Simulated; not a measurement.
# Cd2Ca2S4Cs2, HSE06: a self-consistent calculation at fixed positions

Program: an electronic-structure code (development build), plane waves with its own PAW datasets. The cell is a known structure type with other elements put in, at an estimated volume. It was generated, and needn't be a real material.

## Input

Lengths are in Å, energies in eV and positions fractional. Keys for the starting density, mixing and convergence are left out.

```yaml
crystal:
  lattice:
    - [6.768024, 0.0, 0.0]
    - [3.384012, -7.224688, 0.0]
    - [0.0, 0.0, -6.206293]
  atoms:
    - { symbol: Cd, position: [0.75, 0.0, 0.5] }
    - { symbol: Cd, position: [0.25, 0.0, 0.5] }
    - { symbol: Ca, position: [0.5, 0.0, 0.0] }
    - { symbol: Ca, position: [0.0, 0.0, 0.0] }
    - { symbol: S, position: [0.6087, 0.7826, 0.7119] }
    - { symbol: S, position: [0.8913, 0.2174, 0.7119] }
    - { symbol: S, position: [0.3913, 0.2174, 0.2881] }
    - { symbol: S, position: [0.1087, 0.7826, 0.2881] }
    - { symbol: Cs, position: [0.25, 0.5, 0.7719] }
    - { symbol: Cs, position: [0.75, 0.5, 0.2281] }
kpoints:
  mp_grid: { grid: [2, 2, 2], shift: [0, 0, 0] }
magnetization:
  spin_polarized: false
scf:
  occupations: { method: fermi_dirac }
hamiltonian:
  pseudopotentials: { kind: paw }
  xc: hse06
basis:
  ecutwfc: 420
```

## Result

The hybrid ran on the mesh above. Its free energy and density were then corrected to a 3×3×3 mesh, by adding the change that a PBE run showed between the two meshes.

- Free energy: -35120.9242 eV per cell, -3512.0924 eV per atom (its zero depends on the PAW datasets)
- Valence electrons: 102
- k-points at the start of the run: 6
- Spin: not polarised

Electrons near each atom are the smooth valence density's integral over a sphere (radii in Å: Cd 1.40, Ca 1.40, S 1.32, Cs 1.40). The spheres may overlap, only waves up to 11 Å⁻¹ are summed, and the values aren't ionic charges.

| Atom | Electrons |
|---|---|
| Cd 1 | 18.66 |
| Cd 2 | 18.66 |
| Ca 3 | 8.77 |
| Ca 4 | 8.77 |
| S 5 | 5.38 |
| S 6 | 5.38 |
| S 7 | 5.38 |
| S 8 | 5.38 |
| Cs 9 | 6.69 |
| Cs 10 | 6.69 |

Long-wave Fourier components of the smooth valence density, as its integral over the cell times exp(-iG·r), in electrons:

| h k l | d, Å | Re | Im |
|---|---|---|---|
| 0 1 0 | 7.225 | 44.3 | 0.00 |
| 0 0 1 | 6.206 | -22.2 | 0.00 |
| 0 1 1 | 4.708 | -20.5 | 0.00 |
| 0 1 -1 | 4.708 | -20.5 | 0.00 |
| 1 0 1 | 4.361 | -0.38 | 0.00 |
| 1 0 -1 | 4.361 | 0.38 | 0.00 |
| 1 1 1 | 4.361 | 0.38 | 0.00 |
| 1 1 -1 | 4.361 | -0.38 | 0.00 |
| 0 2 0 | 3.612 | 38.2 | 0.00 |
| 2 1 0 | 3.384 | 3.83 | 0.00 |
| 1 2 1 | 3.317 | 18.2 | 0.00 |
| 1 2 -1 | 3.317 | -18.2 | 0.00 |
| 1 -1 1 | 3.317 | -18.2 | 0.00 |
| 1 -1 -1 | 3.317 | 18.2 | 0.00 |

This state isn't known to be the ground state.
